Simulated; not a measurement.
# F6CdSn, r2SCAN: a self-consistent calculation at fixed positions

Program: an electronic-structure code (development build), plane waves with its own PAW datasets. The cell is disordered. It was generated, and needn't be a real material.

## Input

Lengths are in Å, energies in eV and positions fractional. Keys for the starting density, mixing and convergence are left out.

```yaml
crystal:
  lattice:
    - [5.346644, 0.26788, 0.156909]
    - [-0.107591, 5.398641, 0.84427]
    - [0.761617, 0.62844, 4.837398]
  atoms:
    - { symbol: F, position: [0.45289, 0.728058, 0.703031] }
    - { symbol: F, position: [0.133772, 0.560833, 0.016644] }
    - { symbol: F, position: [0.858691, 0.560825, 0.758375] }
    - { symbol: F, position: [0.881322, 0.758286, 0.321932] }
    - { symbol: F, position: [0.282994, 0.573391, 0.425358] }
    - { symbol: F, position: [0.823821, 0.020796, 0.940113] }
    - { symbol: Cd, position: [0.73049, 0.255227, 0.392542] }
    - { symbol: Sn, position: [0.302996, 0.067663, 0.04203] }
kpoints:
  mp_grid: { grid: [4, 4, 4], shift: [0.0, 0.0, 0.5] }
magnetization:
  spin_polarized: false
scf:
  occupations: { method: fermi_dirac, width: 0.021 }
  lower_state_search: "off"
hamiltonian:
  pseudopotentials: { kind: paw }
  xc: r2scan
basis:
  ecutwfc: 500
```

## Result

- Free energy: -19152.6921 eV per cell, -2394.0865 eV per atom (its zero depends on the PAW datasets)
- Energy extrapolated to zero smearing: -19152.6878 eV per cell
- Valence electrons: 76
- k-points at the start of the run: 32
- Spin: not polarised

Electrons near each atom are the smooth valence density's integral over a sphere (radii in Å: F 0.96, Cd 1.40, Sn 1.40). The spheres may overlap, only waves up to 11 Å⁻¹ are summed, and the values aren't ionic charges.

| Atom | Electrons |
|---|---|
| F 1 | 6.50 |
| F 2 | 6.49 |
| F 3 | 6.44 |
| F 4 | 6.51 |
| F 5 | 6.50 |
| F 6 | 6.58 |
| Cd 7 | 18.15 |
| Sn 8 | 11.63 |

Long-wave Fourier components of the smooth valence density, as the integral over the cell of the density times exp(-iG·r), in electrons:

| h k l | d, Å | Re | Im |
|---|---|---|---|
| 1 0 0 | 5.258 | 2.90 | 8.70 |
| 0 1 0 | 5.255 | -2.64 | -1.44 |
| 0 0 1 | 4.664 | -0.36 | -7.38 |
| 0 1 1 | 4.085 | 2.14 | -0.50 |
| 1 0 1 | 3.867 | 8.68 | -18.2 |
| 1 -1 0 | 3.752 | -17.3 | -1.27 |
| 1 1 0 | 3.683 | 7.00 | 6.24 |
| 1 1 1 | 3.488 | -6.82 | -9.01 |
| 1 0 -1 | 3.205 | 3.36 | -11.5 |
| 0 1 -1 | 3.095 | 22.0 | 5.44 |
| 1 -1 -1 | 3.015 | 13.7 | -7.70 |
| 1 -1 1 | 2.840 | 1.51 | 0.11 |
| 2 0 0 | 2.629 | -22.1 | 15.2 |
| 0 2 0 | 2.628 | -2.21 | -17.5 |

This state isn't known to be the ground state.
